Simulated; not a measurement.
# ZrRb2Cl6Ag, PBE: a self-consistent calculation at fixed positions

Program: an electronic-structure code (development build), plane waves with its own PAW datasets. The cell is a crystal's, with a point defect. It was generated, and needn't be a real material.

## Input

Lengths are in Å, energies in eV and positions fractional. Keys for the starting density, mixing and convergence are left out.

```yaml
crystal:
  lattice:
    - [0.038884, 5.112867, 5.154345]
    - [5.184987, 0.031249, 5.161981]
    - [5.23109, 5.166604, -0.014854]
  atoms:
    - { symbol: Zr, position: [0.992193, 0.999857, 0.001689] }
    - { symbol: Rb, position: [0.22812, 0.253232, 0.251412] }
    - { symbol: Rb, position: [0.737735, 0.768417, 0.756749] }
    - { symbol: Cl, position: [0.75824, 0.214711, 0.251738] }
    - { symbol: Cl, position: [0.245287, 0.74879, 0.235269] }
    - { symbol: Cl, position: [0.230366, 0.755638, 0.7467] }
    - { symbol: Cl, position: [0.785579, 0.23567, 0.724427] }
    - { symbol: Cl, position: [0.2454, 0.238199, 0.763394] }
    - { symbol: Cl, position: [0.742271, 0.786943, 0.242238] }
    - { symbol: Ag, position: [0.525027, 0.565409, 0.492904] }
kpoints:
  mp_grid: { grid: [3, 3, 3], shift: [0.5, 0.5, 0.5] }
magnetization:
  spin_polarized: false
scf:
  occupations: { method: fermi_dirac }
hamiltonian:
  pseudopotentials: { kind: paw }
  xc: pbe
basis:
  ecutwfc: 420
```

## Result

- Free energy: -24800.8869 eV per cell, -2480.0887 eV per atom (its zero depends on the PAW datasets)
- Energy extrapolated to zero smearing: -24800.7684 eV per cell
- Valence electrons: 91
- k-points at the start of the run: 14
- Spin: not polarised

Electrons near each atom are the smooth valence density's integral over a sphere (radii in Å: Zr 1.40, Rb 1.40, Cl 1.28, Ag 1.40). The spheres may overlap, only waves up to 11 Å⁻¹ are summed, and the values aren't ionic charges.

| Atom | Electrons |
|---|---|
| Zr 1 | 10.16 |
| Rb 2 | 7.43 |
| Rb 3 | 7.43 |
| Cl 4 | 6.28 |
| Cl 5 | 6.26 |
| Cl 6 | 6.31 |
| Cl 7 | 6.28 |
| Cl 8 | 6.24 |
| Cl 9 | 6.41 |
| Ag 10 | 18.11 |

Long-wave Fourier components of the smooth valence density, as its integral over the cell times exp(-iG·r), in electrons:

| h k l | d, Å | Re | Im |
|---|---|---|---|
| 0 0 1 | 6.002 | -6.81 | -0.89 |
| 1 1 1 | 5.979 | -4.51 | 8.74 |
| 0 1 0 | 5.930 | -1.36 | 6.66 |
| 1 0 0 | 5.918 | -4.21 | 2.96 |
| 0 1 1 | 5.188 | 22.2 | -4.91 |
| 1 1 0 | 5.165 | 20.8 | -7.47 |
| 1 0 1 | 5.124 | 23.2 | -2.20 |
| 1 1 2 | 3.676 | 21.4 | -10.3 |
| 1 0 -1 | 3.663 | 22.1 | -3.78 |
| 1 2 1 | 3.658 | 17.4 | -11.4 |
| 0 1 -1 | 3.646 | 21.4 | -4.62 |
| 2 1 1 | 3.630 | 19.3 | -5.28 |
| 1 -1 0 | 3.616 | 22.3 | 8.49 |
| 0 1 2 | 3.140 | -8.55 | 3.78 |

This state isn't known to be the ground state.
